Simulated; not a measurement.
# PtMn3I, a composed functional: a self-consistent calculation at fixed positions

Program: an electronic-structure code (development build), plane waves with its own PAW datasets. The cell is a known structure type with other elements put in, at an estimated volume. It was generated, and needn't be a real material.

## Input

Lengths are in Å, energies in eV and positions fractional. Keys for the starting density, mixing and convergence are left out.

```yaml
crystal:
  lattice:
    - [4.675528, 0.0, 0.0]
    - [0.0, 4.675528, 0.0]
    - [0.0, 0.0, 4.675528]
  atoms:
    - { symbol: Pt, position: [0.0, 0.0, 0.0] }
    - { symbol: Mn, position: [0.0, 0.5, 0.5] }
    - { symbol: Mn, position: [0.5, 0.0, 0.5] }
    - { symbol: Mn, position: [0.5, 0.5, 0.0] }
    - { symbol: I, position: [0.5, 0.5, 0.5] }
kpoints:
  mp_grid: { grid: [4, 4, 4], shift: [0.5, 0.5, 0.5] }
magnetization:
  spin_polarized: false
scf:
  occupations: { method: gaussian, width: 0.0142 }
  lower_state_search: "off"
hamiltonian:
  pseudopotentials: { kind: paw }
  xc:
    exchange: { pbe: { weight: 1.0, kappa: 1.019, mu: 0.1346 } }
    correlation: pbe
basis:
  ecutwfc: 420
```

## Result

- Free energy: -31420.6973 eV per cell, -6284.1395 eV per atom (its zero depends on the PAW datasets)
- Energy extrapolated to zero smearing: -31420.6956 eV per cell
- Valence electrons: 80
- k-points at the start of the run: 4
- Spin: not polarised

Electrons near each atom are the smooth valence density's integral over a sphere (radii in Å: Pt 1.40, Mn 1.40, I 1.40). The spheres may overlap, only waves up to 11 Å⁻¹ are summed, and the values aren't ionic charges.

| Atom | Electrons |
|---|---|
| Pt 1 | 16.48 |
| Mn 2 | 14.46 |
| Mn 3 | 14.46 |
| Mn 4 | 14.46 |
| I 5 | 15.84 |

Long-wave Fourier components of the smooth valence density, as its integral over the cell times exp(-iG·r), in electrons:

| h k l | d, Å | Re | Im |
|---|---|---|---|
| 0 0 1 | 4.676 | -11.4 | 0.00 |
| 0 1 0 | 4.676 | -11.4 | 0.00 |
| 1 0 0 | 4.676 | -11.4 | 0.00 |
| 0 1 1 | 3.306 | 11.6 | 0.00 |
| 0 1 -1 | 3.306 | 11.6 | 0.00 |
| 1 0 1 | 3.306 | 11.6 | 0.00 |
| 1 0 -1 | 3.306 | 11.6 | 0.00 |
| 1 1 0 | 3.306 | 11.6 | 0.00 |
| 1 -1 0 | 3.306 | 11.6 | 0.00 |
| 1 1 1 | 2.699 | 29.5 | 0.00 |
| 1 1 -1 | 2.699 | 29.5 | 0.00 |
| 1 -1 1 | 2.699 | 29.5 | 0.00 |
| 1 -1 -1 | 2.699 | 29.5 | 0.00 |
| 0 0 2 | 2.338 | 42.0 | 0.00 |

This state isn't known to be the ground state.
